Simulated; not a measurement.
# S4Li2Nb2, PBE +U with spin-orbit coupling: a self-consistent calculation at fixed positions

Program: an electronic-structure code (development build), plane waves with its own PAW datasets. The cell is strained, with displaced atoms. It was generated, and needn't be a real material.

## Input

Lengths are in Å, energies in eV and positions fractional. Keys for the starting density, mixing and convergence are left out.

```yaml
crystal:
  lattice:
    - [1.619223, 2.838726, 0.022132]
    - [-1.682777, 2.875419, -0.024337]
    - [0.179963, -0.004929, 13.250855]
  atoms:
    - { symbol: S, position: [0.343988, 0.345679, 0.139466] }
    - { symbol: S, position: [0.659936, 0.653213, 0.635808] }
    - { symbol: S, position: [0.33335, 0.294998, 0.372653] }
    - { symbol: S, position: [0.629507, 0.612006, 0.879406] }
    - { symbol: Li, position: [0.939124, 0.052572, 0.002537] }
    - { symbol: Li, position: [0.032601, 0.9912, 0.501603] }
    - { symbol: Nb, position: [0.976075, 0.019017, 0.243755], spin: 1, spin_axis: [0.01358, -0.00037, 0.99991] }
    - { symbol: Nb, position: [0.055128, 0.012478, 0.746085], spin: 1, spin_axis: [0.01358, -0.00037, 0.99991] }
kpoints:
  mp_grid: { grid: [6, 6, 2], shift: [0.0, 0.5, 0.0] }
magnetization:
  noncollinear: true
  spin_orbit: true
scf:
  occupations: { method: fermi_dirac, width: 0.0373 }
hamiltonian:
  pseudopotentials: { kind: paw_fr }
  xc: pbe
  hubbard:
    projectors: all-electron-ortho-atomic
    sites: [{ species: Nb, l: d, u: 2.69, j: 0.52 }]
basis:
  ecutwfc: 420
```

## Result

- Free energy: -13127.8179 eV per cell, -1640.9772 eV per atom (its zero depends on the PAW datasets)
- Energy extrapolated to zero smearing: -13127.8179 eV per cell
- Valence electrons: 56
- k-points at the start of the run: 72
- Spin: spinor wavefunctions, with every site's spin moment under 0.01 μB

Electrons near each atom are the smooth valence density's integral over a sphere (radii in Å: S 1.32, Li 1.40, Nb 1.40). The spheres may overlap, only waves up to 11 Å⁻¹ are summed, and the values aren't ionic charges.

| Atom | Electrons |
|---|---|
| S 1 | 5.77 |
| S 2 | 5.72 |
| S 3 | 5.50 |
| S 4 | 5.49 |
| Li 5 | 2.88 |
| Li 6 | 2.80 |
| Nb 7 | 11.67 |
| Nb 8 | 11.59 |

Eigenvalues of the Hubbard occupation matrices (spin and orbital together):

- Nb 7 4d: 0.33 0.34 0.37 0.37 0.44 0.44 0.48 0.48 0.54 0.54
- Nb 8 4d: 0.29 0.29 0.39 0.39 0.41 0.41 0.51 0.51 0.54 0.54

Long-wave Fourier components of the smooth valence density, as the integral over the cell of the density times exp(-iG·r), in electrons:

| h k l | d, Å | Re | Im |
|---|---|---|---|
| 0 0 1 | 13.247 | 0.26 | -0.28 |
| 0 0 2 | 6.623 | -18.6 | -1.39 |
| 0 0 3 | 4.416 | -0.16 | 0.55 |
| 0 0 4 | 3.312 | 6.66 | 3.88 |
| 0 1 0 | 2.886 | 11.0 | -2.58 |
| 1 1 0 | 2.857 | 12.4 | -3.27 |
| 0 1 -1 | 2.834 | 5.13 | 0.22 |
| 1 0 0 | 2.831 | 10.1 | -1.19 |
| 0 1 1 | 2.805 | -6.67 | -1.36 |
| 1 1 -1 | 2.792 | -7.42 | -0.26 |
| 1 1 1 | 2.792 | 10.2 | 1.09 |
| 1 0 1 | 2.782 | -2.80 | 0.68 |
| 1 0 -1 | 2.755 | 2.00 | 1.75 |
| 0 1 -2 | 2.669 | -8.56 | 1.59 |

This state isn't known to be the ground state.
